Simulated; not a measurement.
# Au4Ba2, PBE: a self-consistent calculation at fixed positions

Program: an electronic-structure code (development build), plane waves with its own PAW datasets. The cell is a known structure type with other elements put in, then strained and with its atoms displaced. It was generated, and needn't be a real material.

## Input

Lengths are in Å, energies in eV and positions fractional. Keys for the starting density, mixing and convergence are left out.

```yaml
crystal:
  lattice:
    - [0.016148, 4.867163, -0.017944]
    - [4.783177, 0.016148, 0.056836]
    - [2.311846, 2.46938, -7.264794]
  atoms:
    - { symbol: Au, position: [0.421004, 0.431526, 0.164697] }
    - { symbol: Au, position: [0.178285, 0.674525, 0.674763] }
    - { symbol: Au, position: [0.341056, 0.836059, 0.334324] }
    - { symbol: Au, position: [0.57026, 0.570118, 0.825546] }
    - { symbol: Ba, position: [0.982451, 0.988622, 0.021364] }
    - { symbol: Ba, position: [0.728452, 0.242011, 0.511211] }
kpoints:
  mp_grid: { grid: [4, 4, 3], shift: [0.0, 0.0, 0.0] }
magnetization:
  spin_polarized: false
scf:
  occupations: { method: fermi_dirac }
  lower_state_search: "off"
hamiltonian:
  pseudopotentials: { kind: paw }
  xc: pbe
basis:
  ecutwfc: 420
```

## Result

- Free energy: -64499.7337 eV per cell, -10749.9556 eV per atom (its zero depends on the PAW datasets)
- Energy extrapolated to zero smearing: -64499.6965 eV per cell
- Valence electrons: 96
- k-points at the start of the run: 26
- Spin: not polarised

Electrons near each atom are the smooth valence density's integral over a sphere (radii in Å: Au 1.40, Ba 1.40). The spheres may overlap, only waves up to 11 Å⁻¹ are summed, and the values aren't ionic charges.

| Atom | Electrons |
|---|---|
| Au 1 | 17.99 |
| Au 2 | 18.00 |
| Au 3 | 17.99 |
| Au 4 | 18.01 |
| Ba 5 | 7.35 |
| Ba 6 | 7.35 |

Long-wave Fourier components of the smooth valence density, as its integral over the cell times exp(-iG·r), in electrons:

| h k l | d, Å | Re | Im |
|---|---|---|---|
| 0 0 1 | 7.282 | 0.07 | 0.49 |
| 1 0 1 | 4.627 | -16.7 | 18.4 |
| 1 0 0 | 4.606 | -23.9 | -20.9 |
| 0 1 0 | 4.576 | -20.7 | 21.4 |
| 0 1 1 | 4.511 | -20.2 | -20.9 |
| 0 0 2 | 3.641 | -19.9 | -1.95 |
| 1 0 2 | 3.450 | 6.91 | 5.38 |
| 0 1 -1 | 3.449 | 1.92 | 5.43 |
| 1 0 -1 | 3.424 | 4.11 | -3.48 |
| 1 1 1 | 3.423 | -0.12 | 4.28 |
| 1 -1 0 | 3.400 | -0.01 | 1.33 |
| 0 1 2 | 3.367 | 6.84 | -6.39 |
| 1 1 0 | 3.112 | 34.7 | 0.46 |
| 1 -1 1 | 3.107 | 31.2 | -0.17 |

This state isn't known to be the ground state.
